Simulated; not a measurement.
# Ca2In2O8, a composed functional: a self-consistent calculation at fixed positions

Program: an electronic-structure code (development build), plane waves with its own PAW datasets. The cell is a known structure type with other elements put in, at an estimated volume. It was generated, and needn't be a real material.

## Input

Lengths are in Å, energies in eV and positions fractional. Keys for the starting density, mixing and convergence are left out.

```yaml
crystal:
  lattice:
    - [-3.872578, 3.872578, 3.386503]
    - [3.872578, -3.872578, 3.386503]
    - [3.872578, 3.872578, -3.386503]
  atoms:
    - { symbol: Ca, position: [0.0, 0.0, 0.0] }
    - { symbol: Ca, position: [0.75, 0.25, 0.5] }
    - { symbol: In, position: [0.5, 0.5, 0.0] }
    - { symbol: In, position: [0.25, 0.75, 0.5] }
    - { symbol: O, position: [0.51, 0.34, 0.17] }
    - { symbol: O, position: [0.09, 0.42, 0.33] }
    - { symbol: O, position: [0.17, 0.34, 0.83] }
    - { symbol: O, position: [0.09, 0.76, 0.67] }
    - { symbol: O, position: [0.24, 0.91, 0.33] }
    - { symbol: O, position: [0.66, 0.49, 0.83] }
    - { symbol: O, position: [0.58, 0.91, 0.67] }
    - { symbol: O, position: [0.66, 0.83, 0.17] }
kpoints:
  mp_grid: { grid: [4, 4, 4], shift: [0.5, 0.5, 0.5] }
magnetization:
  spin_polarized: false
scf:
  occupations: { method: fermi_dirac }
  lower_state_search: "off"
hamiltonian:
  pseudopotentials: { kind: paw }
  xc: { exchange: r2scan, correlation: pbesol }
basis:
  ecutwfc: 500
```

## Result

- Free energy: -19428.7355 eV per cell, -1619.0613 eV per atom (its zero depends on the PAW datasets)
- Energy extrapolated to zero smearing: -19428.5208 eV per cell
- Valence electrons: 94
- k-points at the start of the run: 11
- Spin: not polarised

Electrons near each atom are the smooth valence density's integral over a sphere (radii in Å: Ca 1.40, In 1.40, O 0.95). The spheres may overlap, only waves up to 11 Å⁻¹ are summed, and the values aren't ionic charges.

| Atom | Electrons |
|---|---|
| Ca 1 | 8.23 |
| Ca 2 | 8.23 |
| In 3 | 14.39 |
| In 4 | 14.39 |
| O 5 | 5.73 |
| O 6 | 5.73 |
| O 7 | 5.73 |
| O 8 | 5.73 |
| O 9 | 5.73 |
| O 10 | 5.73 |
| O 11 | 5.73 |
| O 12 | 5.73 |

Long-wave Fourier components of the smooth valence density, as its integral over the cell times exp(-iG·r), in electrons:

| h k l | d, Å | Re | Im |
|---|---|---|---|
| 0 1 0 | 5.098 | -6.50 | 6.50 |
| 0 1 -1 | 5.098 | -6.50 | -6.50 |
| 1 0 0 | 5.098 | -6.50 | -6.50 |
| 1 0 -1 | 5.098 | -6.50 | 6.50 |
| 1 -1 -1 | 3.873 | 40.4 | 0.00 |
| 1 -1 1 | 3.873 | 40.4 | 0.00 |
| 0 1 1 | 3.084 | -9.49 | -9.49 |
| 1 -2 0 | 3.084 | -9.49 | 9.49 |
| 1 -2 1 | 3.084 | -9.49 | -9.49 |
| 2 -1 0 | 3.084 | -9.49 | 9.49 |
| 2 -1 -1 | 3.084 | -9.49 | -9.49 |
| 0 1 -2 | 3.084 | -9.49 | 9.49 |
| 1 0 1 | 3.084 | -9.49 | 9.49 |
| 1 0 -2 | 3.084 | -9.49 | -9.49 |

This state isn't known to be the ground state.
